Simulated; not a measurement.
# SeH, HSE06: a self-consistent calculation at fixed positions

Program: an electronic-structure code (development build), plane waves with its own PAW datasets. The system is an isolated atom, molecule or cluster in a periodic box.

## Input

Lengths are in Å, energies in eV and positions fractional. Keys for the starting density, mixing and convergence are left out.

```yaml
crystal:
  lattice:
    - [9.112238, 0.0, 0.0]
    - [0.0, 10.014571, 0.0]
    - [0.0, 0.0, 9.32596]
  atoms:
    - { symbol: Se, position: [0.483404537, 0.572833528, 0.515199942], spin: 1.0 }
    - { symbol: H, position: [0.516595463, 0.427166472, 0.484800058] }
kpoints:
  mp_grid: { grid: [1, 1, 1], shift: [0, 0, 0] }
magnetization:
  spin_polarized: true
scf:
  occupations: { method: fermi_dirac }
hamiltonian:
  pseudopotentials: { kind: paw }
  xc: hse06
basis:
  ecutwfc: 420
```

## Result

- Free energy: -5485.0292 eV per cell, -2742.5146 eV per atom (its zero depends on the PAW datasets)
- Energy extrapolated to zero smearing: -5485.0291 eV per cell
- Valence electrons: 17
- k-points at the start of the run: 1
- Spin: collinear
- Total spin moment of the cell: about 1.0 μB

Electrons near each atom are the smooth valence density's integral over a sphere (radii in Å: Se 1.40, H 0.66). The spheres may overlap, only waves up to 11 Å⁻¹ are summed, and the values aren't ionic charges. The spin moments are the program's own, from other spheres that don't overlap.

| Atom | Electrons | Spin moment, μB |
|---|---|---|
| Se 1 | 14.83 | 0.10 |
| H 2 | 0.66 | -0.01 |

Long-wave Fourier components of the smooth valence density, as its integral over the cell times exp(-iG·r), in electrons:

| h k l | d, Å | Re | Im |
|---|---|---|---|
| 0 1 0 | 10.015 | -14.7 | 6.42 |
| 0 0 1 | 9.326 | -16.1 | 1.37 |
| 1 0 0 | 9.112 | -16.0 | -1.49 |
| 0 1 1 | 6.825 | 13.2 | -7.26 |
| 0 1 -1 | 6.825 | 14.5 | -4.90 |
| 1 1 0 | 6.740 | 14.6 | -4.77 |
| 1 -1 0 | 6.740 | 13.1 | 7.35 |
| 1 0 1 | 6.518 | 15.2 | 0.12 |
| 1 0 -1 | 6.518 | 15.2 | 2.73 |
| 1 1 1 | 5.463 | -13.2 | 5.67 |
| 1 1 -1 | 5.463 | -14.4 | 3.39 |
| 1 -1 1 | 5.463 | -13.1 | -5.88 |
| 1 -1 -1 | 5.463 | -11.8 | -8.11 |
| 0 2 0 | 5.007 | 8.90 | -10.3 |

This state isn't known to be the ground state.
